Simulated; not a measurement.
# Fe4O6, r2SCAN: a self-consistent calculation at fixed positions

Program: an electronic-structure code (development build), plane waves with its own PAW datasets. The cell is a known structure type with other elements put in, at an estimated volume. It was generated, and needn't be a real material.

## Input

Lengths are in Å, energies in eV and positions fractional. Keys for the starting density, mixing and convergence are left out.

```yaml
crystal:
  lattice:
    - [5.401006, 0.0, 0.0]
    - [0.0, 2.853654, -4.161887]
    - [-2.357396, 1.608112, 4.161887]
  atoms:
    - { symbol: Fe, position: [0.3, 0.1, 0.2], spin: -4.0 }
    - { symbol: Fe, position: [0.2, 0.4, 0.8], spin: 4.0 }
    - { symbol: Fe, position: [0.7, 0.9, 0.8], spin: 4.0 }
    - { symbol: Fe, position: [0.8, 0.6, 0.2], spin: 4.0 }
    - { symbol: O, position: [0.75, 0.8, 0.05] }
    - { symbol: O, position: [0.75, 0.7, 0.5] }
    - { symbol: O, position: [0.75, 0.25, 0.95] }
    - { symbol: O, position: [0.25, 0.2, 0.95] }
    - { symbol: O, position: [0.25, 0.3, 0.5] }
    - { symbol: O, position: [0.25, 0.75, 0.05] }
kpoints:
  mp_grid: { grid: [4, 4, 5], shift: [0.5, 0.0, 0.5] }
magnetization:
  spin_polarized: true
scf:
  occupations: { method: fermi_dirac }
hamiltonian:
  pseudopotentials: { kind: paw }
  xc: r2scan
basis:
  ecutwfc: 500
```

## Result

- Free energy: -21334.2785 eV per cell, -2133.4278 eV per atom (its zero depends on the PAW datasets)
- Energy extrapolated to zero smearing: -21334.2073 eV per cell
- Valence electrons: 100
- k-points at the start of the run: 40
- Spin: collinear
- Total spin moment of the cell: about 0.0 μB

Electrons near each atom are the smooth valence density's integral over a sphere (radii in Å: Fe 1.40, O 0.95). The spheres may overlap, only waves up to 11 Å⁻¹ are summed, and the values aren't ionic charges. The spin moments are the program's own, from other spheres that don't overlap.

| Atom | Electrons | Spin moment, μB |
|---|---|---|
| Fe 1 | 20.33 | -1.10 |
| Fe 2 | 20.33 | 1.10 |
| Fe 3 | 20.33 | -1.10 |
| Fe 4 | 20.33 | 1.10 |
| O 5 | 6.38 | 0.00 |
| O 6 | 6.39 | 0.00 |
| O 7 | 6.39 | 0.00 |
| O 8 | 6.38 | 0.00 |
| O 9 | 6.39 | 0.00 |
| O 10 | 6.39 | 0.00 |

Long-wave Fourier components of the smooth valence density, as its integral over the cell times exp(-iG·r), in electrons:

| h k l | d, Å | Re | Im |
|---|---|---|---|
| 1 -1 0 | 3.680 | 24.4 | 0.00 |
| 0 0 1 | 3.680 | 24.4 | 0.00 |
| 1 1 -1 | 3.680 | 24.4 | 0.00 |
| 1 1 0 | 2.689 | -41.6 | 0.00 |
| 2 0 -1 | 2.689 | -41.6 | 0.00 |
| 1 -1 1 | 2.689 | -41.6 | 0.00 |
| 1 -1 -1 | 2.523 | 32.4 | 0.00 |
| 0 2 -1 | 2.523 | 32.4 | 0.00 |
| 1 1 -2 | 2.523 | 32.4 | 0.00 |
| 2 0 0 | 2.274 | -51.4 | 0.00 |
| 0 1 1 | 2.206 | 8.34 | 0.00 |
| 1 2 -1 | 2.206 | -8.34 | 0.00 |
| 1 -2 1 | 2.206 | 8.34 | 0.00 |
| 2 1 -2 | 2.206 | 8.34 | 0.00 |

This state isn't known to be the ground state.
